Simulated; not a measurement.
# MoKGa2S7, PBE: a self-consistent calculation at fixed positions

Program: an electronic-structure code (development build), plane waves with its own PAW datasets. The cell is a known structure type with other elements put in, then strained and with its atoms displaced. It was generated, and needn't be a real material.

## Input

Lengths are in Å, energies in eV and positions fractional. Keys for the starting density, mixing and convergence are left out.

```yaml
crystal:
  lattice:
    - [4.338196, 4.854118, 0.017966]
    - [4.355383, -4.869385, -0.012365]
    - [0.889734, -0.021329, -6.246056]
  atoms:
    - { symbol: Mo, position: [0.505723, 0.488888, 0.003525] }
    - { symbol: K, position: [0.098195, 0.897693, 0.507151] }
    - { symbol: Ga, position: [0.040559, 0.357162, 0.925461] }
    - { symbol: Ga, position: [0.635443, 0.946926, 0.085547] }
    - { symbol: S, position: [0.81748, 0.460033, 0.768199] }
    - { symbol: S, position: [0.502816, 0.165897, 0.227313] }
    - { symbol: S, position: [0.517521, 0.89018, 0.785844] }
    - { symbol: S, position: [0.140415, 0.480198, 0.184569] }
    - { symbol: S, position: [0.323509, 0.358142, 0.715179] }
    - { symbol: S, position: [0.611989, 0.691878, 0.282617] }
    - { symbol: S, position: [0.978613, 0.039368, 0.004276] }
kpoints:
  mp_grid: { grid: [3, 3, 3], shift: [0.5, 0.0, 0.0] }
magnetization:
  spin_polarized: false
scf:
  occupations: { method: fermi_dirac }
  lower_state_search: "off"
hamiltonian:
  pseudopotentials: { kind: paw }
  xc: pbe
basis:
  ecutwfc: 420
```

## Result

- Free energy: -20375.6951 eV per cell, -1852.3359 eV per atom (its zero depends on the PAW datasets)
- Energy extrapolated to zero smearing: -20375.5901 eV per cell
- Valence electrons: 91
- k-points at the start of the run: 14
- Spin: not polarised

Electrons near each atom are the smooth valence density's integral over a sphere (radii in Å: Mo 1.40, K 1.40, Ga 1.40, S 1.32). The spheres may overlap, only waves up to 11 Å⁻¹ are summed, and the values aren't ionic charges.

| Atom | Electrons |
|---|---|
| Mo 1 | 12.46 |
| K 2 | 7.79 |
| Ga 3 | 13.46 |
| Ga 4 | 13.34 |
| S 5 | 5.55 |
| S 6 | 5.53 |
| S 7 | 5.24 |
| S 8 | 5.45 |
| S 9 | 5.33 |
| S 10 | 5.57 |
| S 11 | 5.48 |

Long-wave Fourier components of the smooth valence density, as its integral over the cell times exp(-iG·r), in electrons:

| h k l | d, Å | Re | Im |
|---|---|---|---|
| 0 1 0 | 6.453 | -5.58 | -5.09 |
| 1 0 0 | 6.437 | -8.00 | 2.67 |
| 0 0 1 | 6.247 | 32.1 | -0.44 |
| 1 -1 0 | 4.862 | 5.90 | 16.9 |
| 0 1 1 | 4.756 | -2.33 | -18.9 |
| 1 0 1 | 4.727 | -2.93 | 18.3 |
| 1 1 0 | 4.304 | -9.13 | -1.10 |
| 1 0 -1 | 4.273 | -11.9 | -0.57 |
| 0 1 -1 | 4.261 | -15.2 | -2.30 |
| 1 -1 -1 | 3.848 | -1.23 | 23.9 |
| 1 -1 1 | 3.825 | 2.45 | 22.1 |
| 1 1 1 | 3.802 | 0.23 | 0.35 |
| 1 1 -1 | 3.332 | -17.9 | -1.78 |
| 0 2 0 | 3.227 | 19.2 | 23.2 |

This state isn't known to be the ground state.
